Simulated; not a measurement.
# Mn6Rh6As6, PBE: a self-consistent calculation at fixed positions

Program: an electronic-structure code (development build), plane waves with its own PAW datasets. The cell is strained, with displaced atoms. It was generated, and needn't be a real material.

## Input

Lengths are in Å, energies in eV and positions fractional. Keys for the starting density, mixing and convergence are left out.

```yaml
crystal:
  lattice:
    - [6.722803, -0.092871, 0.001242]
    - [-3.44183, 5.598335, -0.107596]
    - [0.001423, -0.141551, 7.254324]
  atoms:
    - { symbol: Mn, position: [0.59411, 0.98558, 0.263001] }
    - { symbol: Mn, position: [0.620621, 0.034289, 0.760582] }
    - { symbol: Mn, position: [0.407342, 0.427983, 0.26138] }
    - { symbol: Mn, position: [0.423178, 0.409957, 0.735295] }
    - { symbol: Mn, position: [0.975762, 0.560334, 0.244971] }
    - { symbol: Mn, position: [0.959723, 0.579547, 0.728303] }
    - { symbol: Rh, position: [0.247677, 0.002132, 0.004432] }
    - { symbol: Rh, position: [0.248198, 0.978786, 0.487785] }
    - { symbol: Rh, position: [0.754593, 0.73847, 0.019035] }
    - { symbol: Rh, position: [0.747056, 0.766939, 0.480143] }
    - { symbol: Rh, position: [0.032216, 0.296558, 0.958614] }
    - { symbol: Rh, position: [0.022453, 0.283025, 0.526591] }
    - { symbol: As, position: [0.960434, 0.965684, 0.243193] }
    - { symbol: As, position: [0.005506, 0.008194, 0.733182] }
    - { symbol: As, position: [0.333184, 0.696162, 0.998333] }
    - { symbol: As, position: [0.337786, 0.640351, 0.503117] }
    - { symbol: As, position: [0.65815, 0.297672, 0.01262] }
    - { symbol: As, position: [0.660595, 0.320417, 0.513921] }
kpoints:
  mp_grid: { grid: [3, 3, 3], shift: [0.5, 0.5, 0.5] }
magnetization:
  spin_polarized: false
scf:
  occupations: { method: fermi_dirac }
  lower_state_search: "off"
hamiltonian:
  pseudopotentials: { kind: paw }
  xc: pbe
basis:
  ecutwfc: 420
```

## Result

- Free energy: -90943.4025 eV per cell, -5052.4112 eV per atom (its zero depends on the PAW datasets)
- Energy extrapolated to zero smearing: -90942.7934 eV per cell
- Valence electrons: 282
- k-points at the start of the run: 14
- Spin: not polarised

Electrons near each atom are the smooth valence density's integral over a sphere (radii in Å: Mn 1.40, Rh 1.40, As 1.40). The spheres may overlap, only waves up to 11 Å⁻¹ are summed, and the values aren't ionic charges.

| Atom | Electrons |
|---|---|
| Mn 1 | 14.42 |
| Mn 2 | 14.43 |
| Mn 3 | 14.29 |
| Mn 4 | 14.34 |
| Mn 5 | 14.29 |
| Mn 6 | 14.42 |
| Rh 7 | 16.45 |
| Rh 8 | 16.34 |
| Rh 9 | 16.57 |
| Rh 10 | 16.69 |
| Rh 11 | 16.45 |
| Rh 12 | 16.66 |
| As 13 | 15.00 |
| As 14 | 14.69 |
| As 15 | 14.39 |
| As 16 | 14.67 |
| As 17 | 14.41 |
| As 18 | 14.42 |

Long-wave Fourier components of the smooth valence density, as the integral over the cell of the density times exp(-iG·r), in electrons:

| h k l | d, Å | Re | Im |
|---|---|---|---|
| 0 0 1 | 7.250 | -5.05 | 1.50 |
| 1 -1 0 | 5.822 | 7.19 | 2.28 |
| 1 0 0 | 5.678 | 10.3 | 5.73 |
| 0 1 0 | 5.547 | 5.23 | -0.48 |
| 1 -1 1 | 4.584 | -6.26 | -7.30 |
| 1 0 -1 | 4.515 | -2.27 | -6.29 |
| 1 -1 -1 | 4.496 | -4.46 | -1.06 |
| 0 1 -1 | 4.490 | -11.8 | 2.24 |
| 1 0 1 | 4.427 | 3.08 | 5.83 |
| 0 1 1 | 4.325 | 19.5 | -1.58 |
| 0 0 2 | 3.625 | 24.6 | -4.79 |
| 2 -1 0 | 3.360 | 15.2 | -0.95 |
| 1 -2 0 | 3.279 | 10.2 | -18.8 |
| 1 1 0 | 3.202 | 4.77 | 2.74 |

This state isn't known to be the ground state. Spin polarisation was switched off, and a magnetic state may lie much lower.
